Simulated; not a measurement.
# MgS, PBE: a self-consistent calculation at fixed positions

Program: an electronic-structure code (development build), plane waves with its own PAW datasets. The cell matches entry 8104342 of the Crystallography Open Database, at 1.031 times its volume per atom.

## Input

Lengths are in Å, energies in eV and positions fractional. Keys for the starting density, mixing and convergence are left out.

```yaml
crystal:
  lattice:
    - [0.0, 2.623886, 2.623886]
    - [2.623886, 0.0, 2.623886]
    - [2.623886, 2.623886, 0.0]
  atoms:
    - { symbol: Mg, position: [0.0, 0.0, 0.0] }
    - { symbol: S, position: [0.5, 0.5, 0.5] }
kpoints:
  mp_grid: { grid: [6, 6, 6], shift: [0.0, 0.0, 0.0] }
magnetization:
  spin_polarized: false
scf:
  occupations: { method: fermi_dirac }
  lower_state_search: "off"
hamiltonian:
  pseudopotentials: { kind: paw }
  xc: pbe
basis:
  ecutwfc: 420
```

## Result

- Free energy: -2828.7454 eV per cell, -1414.3727 eV per atom (its zero depends on the PAW datasets)
- Energy extrapolated to zero smearing: -2828.7454 eV per cell
- Valence electrons: 16
- k-points at the start of the run: 16
- Spin: not polarised

Electrons near each atom are the smooth valence density's integral over a sphere (radii in Å: Mg 1.40, S 1.32). The spheres may overlap, only waves up to 11 Å⁻¹ are summed, and the values aren't ionic charges.

| Atom | Electrons |
|---|---|
| Mg 1 | 8.96 |
| S 2 | 5.46 |

Long-wave Fourier components of the smooth valence density, as its integral over the cell times exp(-iG·r), in electrons:

| h k l | d, Å | Re | Im |
|---|---|---|---|
| 1 1 1 | 3.030 | 4.34 | 0.00 |
| 0 0 1 | 3.030 | 4.34 | 0.00 |
| 0 1 0 | 3.030 | 4.34 | 0.00 |
| 1 0 0 | 3.030 | 4.34 | 0.00 |
| 0 1 1 | 2.624 | 8.68 | 0.00 |
| 1 0 1 | 2.624 | 8.68 | 0.00 |
| 1 1 0 | 2.624 | 8.68 | 0.00 |
| 0 1 -1 | 1.855 | 5.98 | 0.00 |
| 1 0 -1 | 1.855 | 5.98 | 0.00 |
| 1 1 2 | 1.855 | 5.98 | 0.00 |
| 1 2 1 | 1.855 | 5.98 | 0.00 |
| 1 -1 0 | 1.855 | 5.98 | 0.00 |
| 2 1 1 | 1.855 | 5.98 | 0.00 |
| 0 1 2 | 1.582 | 4.80 | 0.00 |

This state isn't known to be the ground state.
